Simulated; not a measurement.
# Fe4Se4, PBE with spin-orbit coupling: a self-consistent calculation at fixed positions

Program: an electronic-structure code (development build), plane waves with its own PAW datasets. The cell is a known structure type with other elements put in, at an estimated volume. It was generated, and needn't be a real material.

## Input

Lengths are in Å, energies in eV and positions fractional. Keys for the starting density, mixing and convergence are left out.

```yaml
crystal:
  lattice:
    - [6.054444, 0.0, 0.0]
    - [0.0, 3.604083, 0.0]
    - [0.0, 0.0, 6.24247]
  atoms:
    - { symbol: Fe, position: [0.0035, 0.25, 0.2352], spin: 4, spin_axis: [1.0, 0.0, 0.0] }
    - { symbol: Fe, position: [0.4965, 0.75, 0.7352], spin: 4, spin_axis: [1.0, 0.0, 0.0] }
    - { symbol: Fe, position: [0.5035, 0.25, 0.2648], spin: 4, spin_axis: [1.0, 0.0, 0.0] }
    - { symbol: Fe, position: [0.9965, 0.75, 0.7648], spin: 4, spin_axis: [1.0, 0.0, 0.0] }
    - { symbol: Se, position: [0.2419, 0.25, 0.5813] }
    - { symbol: Se, position: [0.2581, 0.75, 0.0813] }
    - { symbol: Se, position: [0.7419, 0.25, 0.9187] }
    - { symbol: Se, position: [0.7581, 0.75, 0.4187] }
kpoints:
  mp_grid: { grid: [3, 5, 3], shift: [0.0, 0.5, 0.5] }
magnetization:
  noncollinear: true
  spin_orbit: true
scf:
  occupations: { method: fermi_dirac }
hamiltonian:
  pseudopotentials: { kind: paw_fr }
  xc: pbe
basis:
  ecutwfc: 420
```

## Result

- Free energy: -39800.4507 eV per cell, -4975.0563 eV per atom (its zero depends on the PAW datasets)
- Energy extrapolated to zero smearing: -39800.2980 eV per cell
- Valence electrons: 128
- k-points at the start of the run: 12
- Spin: spinor wavefunctions
- Total spin moment of the cell: about (0.0, 0.0, 0.0) μB

Electrons near each atom are the smooth valence density's integral over a sphere (radii in Å: Fe 1.40, Se 1.40). The spheres may overlap, only waves up to 11 Å⁻¹ are summed, and the values aren't ionic charges. The spin moments are the program's own, under a smooth weight round each atom that overlaps its neighbours', so an atom can show some of a neighbour's spin and they needn't add up to the total.

| Atom | Electrons | Spin moment (x, y, z), μB |
|---|---|---|
| Fe 1 | 15.44 | 0.01, 0.00, 2.75 |
| Fe 2 | 15.44 | 0.01, 0.00, -2.75 |
| Fe 3 | 15.44 | 0.01, 0.00, -2.75 |
| Fe 4 | 15.44 | 0.01, 0.00, 2.75 |
| Se 5 | 15.19 | 0.00, 0.00, -0.01 |
| Se 6 | 15.19 | 0.00, 0.00, 0.01 |
| Se 7 | 15.19 | 0.00, 0.00, 0.01 |
| Se 8 | 15.19 | 0.00, 0.00, -0.01 |

Long-wave Fourier components of the smooth valence density, as the integral over the cell of the density times exp(-iG·r), in electrons:

| h k l | d, Å | Re | Im |
|---|---|---|---|
| 1 0 1 | 4.346 | 2.64 | 0.00 |
| 1 0 -1 | 4.346 | 2.64 | 0.00 |
| 0 0 2 | 3.121 | -22.4 | 0.00 |
| 0 1 1 | 3.121 | -24.5 | 0.00 |
| 0 1 -1 | 3.121 | 24.5 | 0.00 |
| 2 0 0 | 3.027 | 2.15 | 0.00 |
| 1 0 2 | 2.774 | -35.3 | 0.00 |
| 1 0 -2 | 2.774 | 35.3 | 0.00 |
| 1 1 1 | 2.774 | 35.8 | 0.00 |
| 1 1 -1 | 2.774 | 35.8 | 0.00 |
| 1 -1 1 | 2.774 | -35.8 | 0.00 |
| 1 -1 -1 | 2.774 | -35.8 | 0.00 |
| 2 0 1 | 2.724 | 0.12 | 0.00 |
| 2 0 -1 | 2.724 | -0.12 | 0.00 |

This state isn't known to be the ground state.
